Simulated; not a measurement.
# Rh2Cu4, r2SCAN: a self-consistent calculation at fixed positions

Program: an electronic-structure code (development build), plane waves with its own PAW datasets. The cell is a known structure type with other elements put in, at an estimated volume. It was generated, and needn't be a real material.

## Input

Lengths are in Å, energies in eV and positions fractional. Keys for the starting density, mixing and convergence are left out.

```yaml
crystal:
  lattice:
    - [5.130686, 0.0, 0.0]
    - [0.0, 5.130686, 0.0]
    - [0.0, 0.0, 3.397176]
  atoms:
    - { symbol: Rh, position: [0.0, 0.0, 0.0] }
    - { symbol: Rh, position: [0.5, 0.5, 0.5] }
    - { symbol: Cu, position: [0.3051, 0.3051, 0.0] }
    - { symbol: Cu, position: [0.1949, 0.8051, 0.5] }
    - { symbol: Cu, position: [0.6949, 0.6949, 0.0] }
    - { symbol: Cu, position: [0.8051, 0.1949, 0.5] }
kpoints:
  mp_grid: { grid: [4, 4, 5], shift: [0.0, 0.0, 0.0] }
magnetization:
  spin_polarized: false
scf:
  occupations: { method: gaussian, width: 0.2102 }
  lower_state_search: "off"
hamiltonian:
  pseudopotentials: { kind: paw }
  xc: r2scan
basis:
  ecutwfc: 500
```

## Result

- Free energy: -39347.5696 eV per cell, -6557.9283 eV per atom (its zero depends on the PAW datasets)
- Energy extrapolated to zero smearing: -39347.5022 eV per cell
- Valence electrons: 110
- k-points at the start of the run: 18
- Spin: not polarised

Electrons near each atom are the smooth valence density's integral over a sphere (radii in Å: Rh 1.40, Cu 1.40). The spheres may overlap, only waves up to 11 Å⁻¹ are summed, and the values aren't ionic charges.

| Atom | Electrons |
|---|---|
| Rh 1 | 16.98 |
| Rh 2 | 16.98 |
| Cu 3 | 19.10 |
| Cu 4 | 19.10 |
| Cu 5 | 19.10 |
| Cu 6 | 19.10 |

Long-wave Fourier components of the smooth valence density, as its integral over the cell times exp(-iG·r), in electrons:

| h k l | d, Å | Re | Im |
|---|---|---|---|
| 1 1 0 | 3.628 | 31.8 | 0.00 |
| 1 -1 0 | 3.628 | 31.8 | 0.00 |
| 0 1 1 | 2.833 | 1.12 | 0.00 |
| 0 1 -1 | 2.833 | 1.12 | 0.00 |
| 1 0 1 | 2.833 | 1.12 | 0.00 |
| 1 0 -1 | 2.833 | 1.12 | 0.00 |
| 0 2 0 | 2.565 | -22.8 | 0.00 |
| 2 0 0 | 2.565 | -22.8 | 0.00 |
| 1 1 1 | 2.480 | -46.6 | 0.00 |
| 1 1 -1 | 2.480 | -46.6 | 0.00 |
| 1 -1 1 | 2.480 | 46.6 | 0.00 |
| 1 -1 -1 | 2.480 | 46.6 | 0.00 |
| 1 2 0 | 2.295 | 30.2 | 0.00 |
| 1 -2 0 | 2.295 | -30.2 | 0.00 |

This state isn't known to be the ground state.
